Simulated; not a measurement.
# TlBiSe2, a composed functional: a self-consistent calculation at fixed positions

Program: an electronic-structure code (development build), plane waves with its own PAW datasets. The cell is a known structure type with other elements put in, at an estimated volume. It was generated, and needn't be a real material.

## Input

Lengths are in Å, energies in eV and positions fractional. Keys for the starting density, mixing and convergence are left out.

```yaml
crystal:
  lattice:
    - [2.088043, 3.616592, 0.0]
    - [-2.088043, 3.616592, 0.0]
    - [0.0, -2.411061, 7.418549]
  atoms:
    - { symbol: Tl, position: [0.5, 0.5, 0.5] }
    - { symbol: Bi, position: [0.0, 0.0, 0.0] }
    - { symbol: Se, position: [0.2624, 0.2624, 0.7872] }
    - { symbol: Se, position: [0.7376, 0.7376, 0.2128] }
kpoints:
  mp_grid: { grid: [5, 5, 3], shift: [0.5, 0.5, 0.5] }
magnetization:
  spin_polarized: false
scf:
  occupations: { method: fermi_dirac }
  lower_state_search: "off"
hamiltonian:
  pseudopotentials: { kind: paw }
  xc: { exchange: b88, correlation: none }
basis:
  ecutwfc: 420
```

## Result

- Free energy: -34524.1202 eV per cell, -8631.0301 eV per atom (its zero depends on the PAW datasets)
- Energy extrapolated to zero smearing: -34524.1198 eV per cell
- Valence electrons: 60
- k-points at the start of the run: 24
- Spin: not polarised

Electrons near each atom are the smooth valence density's integral over a sphere (radii in Å: Tl 1.40, Bi 1.40, Se 1.40). The spheres may overlap, only waves up to 11 Å⁻¹ are summed, and the values aren't ionic charges.

| Atom | Electrons |
|---|---|
| Tl 1 | 11.20 |
| Bi 2 | 12.69 |
| Se 3 | 15.05 |
| Se 4 | 15.05 |

Long-wave Fourier components of the smooth valence density, as its integral over the cell times exp(-iG·r), in electrons:

| h k l | d, Å | Re | Im |
|---|---|---|---|
| 0 0 1 | 7.418 | 8.58 | 0.00 |
| 0 0 2 | 3.709 | -4.14 | 0.00 |
| 1 1 -1 | 3.570 | -0.80 | 0.00 |
| 0 1 0 | 3.570 | -0.80 | 0.00 |
| 1 0 0 | 3.570 | -0.80 | 0.00 |
| 0 1 -1 | 3.439 | -6.60 | 0.00 |
| 1 1 0 | 3.439 | -6.61 | 0.00 |
| 1 0 -1 | 3.439 | -6.60 | 0.00 |
| 1 1 -2 | 3.032 | 35.9 | 0.00 |
| 0 1 1 | 3.032 | 35.9 | 0.00 |
| 1 0 1 | 3.032 | 35.9 | 0.00 |
| 0 1 -2 | 2.807 | -7.04 | 0.00 |
| 1 1 1 | 2.807 | -7.05 | 0.00 |
| 1 0 -2 | 2.807 | -7.04 | 0.00 |

This state isn't known to be the ground state.
